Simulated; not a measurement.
# PdI2Au, PBE: a self-consistent calculation at fixed positions

Program: an electronic-structure code (development build), plane waves with its own PAW datasets. The cell is a known structure type with other elements put in, then strained and with its atoms displaced. It was generated, and needn't be a real material.

## Input

Lengths are in Å, energies in eV and positions fractional. Keys for the starting density, mixing and convergence are left out.

```yaml
crystal:
  lattice:
    - [0.083806, 3.76835, 3.797929]
    - [3.746733, 0.09324, 3.788495]
    - [3.740153, 3.752336, 0.099819]
  atoms:
    - { symbol: Pd, position: [0.029888, 0.994567, 0.000772] }
    - { symbol: I, position: [0.23737, 0.270106, 0.251025] }
    - { symbol: I, position: [0.719383, 0.770186, 0.751848] }
    - { symbol: Au, position: [0.513033, 0.501632, 0.522998] }
kpoints:
  mp_grid: { grid: [4, 4, 4], shift: [0.5, 0.0, 0.5] }
magnetization:
  spin_polarized: false
scf:
  occupations: { method: fermi_dirac }
  lower_state_search: "off"
hamiltonian:
  pseudopotentials: { kind: paw }
  xc: pbe
basis:
  ecutwfc: 420
```

## Result

- Free energy: -35146.0125 eV per cell, -8786.5031 eV per atom (its zero depends on the PAW datasets)
- Energy extrapolated to zero smearing: -35145.9330 eV per cell
- Valence electrons: 71
- k-points at the start of the run: 32
- Spin: not polarised

Electrons near each atom are the smooth valence density's integral over a sphere (radii in Å: Pd 1.40, I 1.40, Au 1.40). The spheres may overlap, only waves up to 11 Å⁻¹ are summed, and the values aren't ionic charges.

| Atom | Electrons |
|---|---|
| Pd 1 | 16.93 |
| I 2 | 14.98 |
| I 3 | 14.99 |
| Au 4 | 17.58 |

Long-wave Fourier components of the smooth valence density, as its integral over the cell times exp(-iG·r), in electrons:

| h k l | d, Å | Re | Im |
|---|---|---|---|
| 1 1 1 | 4.401 | 1.17 | 1.22 |
| 1 0 0 | 4.271 | -2.06 | -1.67 |
| 0 1 0 | 4.257 | -0.42 | 0.64 |
| 0 0 1 | 4.247 | -0.20 | 2.05 |
| 1 1 0 | 3.741 | 3.31 | -3.56 |
| 1 0 1 | 3.712 | 3.12 | -8.66 |
| 0 1 1 | 3.700 | 3.53 | 1.48 |
| 2 1 1 | 2.674 | 37.7 | -4.47 |
| 1 2 1 | 2.663 | 38.4 | -6.12 |
| 1 1 2 | 2.648 | 37.8 | -5.74 |
| 1 0 -1 | 2.600 | 37.7 | 1.28 |
| 0 1 -1 | 2.598 | 37.8 | -0.28 |
| 1 -1 0 | 2.594 | 37.1 | 1.52 |
| 2 2 1 | 2.290 | -1.41 | 0.06 |

This state isn't known to be the ground state.
